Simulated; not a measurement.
# Bi4Pd2O8, PBE: a self-consistent calculation at fixed positions

Program: an electronic-structure code (development build), plane waves with its own PAW datasets. The cell is a slab in vacuum. It was generated, and needn't be a real material.

## Input

Lengths are in Å, energies in eV and positions fractional. Keys for the starting density, mixing and convergence are left out.

```yaml
crystal:
  lattice:
    - [5.931672, 0.0, 0.0]
    - [2.972124, 6.158838, 0.0]
    - [0.0, 0.0, 18.493556]
  atoms:
    - { symbol: Bi, position: [0.169208, 0.859924, 0.087704] }
    - { symbol: Bi, position: [0.861328, 0.503656, 0.208035] }
    - { symbol: Bi, position: [0.536962, 0.145872, 0.091942] }
    - { symbol: Bi, position: [0.346012, 0.500533, 0.303816] }
    - { symbol: Pd, position: [0.767013, 0.006214, 0.255624] }
    - { symbol: Pd, position: [0.272954, 0.996471, 0.255888] }
    - { symbol: O, position: [0.212099, 0.105119, 0.027129] }
    - { symbol: O, position: [0.899663, 0.691584, 0.293529] }
    - { symbol: O, position: [0.803641, 0.889816, 0.154904] }
    - { symbol: O, position: [0.600441, 0.312939, 0.217365] }
    - { symbol: O, position: [0.410332, 0.687691, 0.219564] }
    - { symbol: O, position: [0.818092, 0.88338, 0.0268] }
    - { symbol: O, position: [0.095007, 0.305361, 0.294614] }
    - { symbol: O, position: [0.196186, 0.123944, 0.153642] }
kpoints:
  mp_grid: { grid: [4, 3, 1], shift: [0.5, 0.5, 0.0] }
magnetization:
  spin_polarized: false
scf:
  occupations: { method: fermi_dirac }
  lower_state_search: "off"
hamiltonian:
  pseudopotentials: { kind: paw }
  xc: pbe
basis:
  ecutwfc: 420
```

## Result

- Free energy: -68059.2170 eV per cell, -4861.3726 eV per atom (its zero depends on the PAW datasets)
- Energy extrapolated to zero smearing: -68059.1450 eV per cell
- Valence electrons: 144
- k-points at the start of the run: 6
- Spin: not polarised

Electrons near each atom are the smooth valence density's integral over a sphere (radii in Å: Bi 1.40, Pd 1.40, O 0.95). The spheres may overlap, only waves up to 11 Å⁻¹ are summed, and the values aren't ionic charges.

| Atom | Electrons |
|---|---|
| Bi 1 | 12.74 |
| Bi 2 | 12.76 |
| Bi 3 | 12.74 |
| Bi 4 | 12.73 |
| Pd 5 | 17.41 |
| Pd 6 | 17.39 |
| O 7 | 5.50 |
| O 8 | 5.61 |
| O 9 | 5.62 |
| O 10 | 5.62 |
| O 11 | 5.63 |
| O 12 | 5.48 |
| O 13 | 5.59 |
| O 14 | 5.57 |

Long-wave Fourier components of the smooth valence density, as its integral over the cell times exp(-iG·r), in electrons:

| h k l | d, Å | Re | Im |
|---|---|---|---|
| 0 0 1 | 18.494 | 40.2 | -114 |
| 0 0 2 | 9.247 | -58.7 | -33.7 |
| 0 0 3 | 6.165 | 3.18 | 31.6 |
| 0 1 0 | 6.159 | 31.6 | -0.30 |
| 0 1 1 | 5.843 | 25.5 | -16.8 |
| 0 1 -1 | 5.843 | 26.6 | 16.8 |
| 1 1 0 | 5.346 | -2.39 | 9.06 |
| 1 0 0 | 5.342 | 2.07 | -7.94 |
| 1 1 1 | 5.136 | 4.25 | 3.39 |
| 1 1 -1 | 5.136 | -5.30 | 0.59 |
| 1 0 1 | 5.132 | -2.87 | -1.81 |
| 1 0 -1 | 5.132 | 4.69 | -0.50 |
| 0 1 2 | 5.126 | 6.26 | -22.2 |
| 0 1 -2 | 5.126 | 7.48 | 23.5 |

This state isn't known to be the ground state.
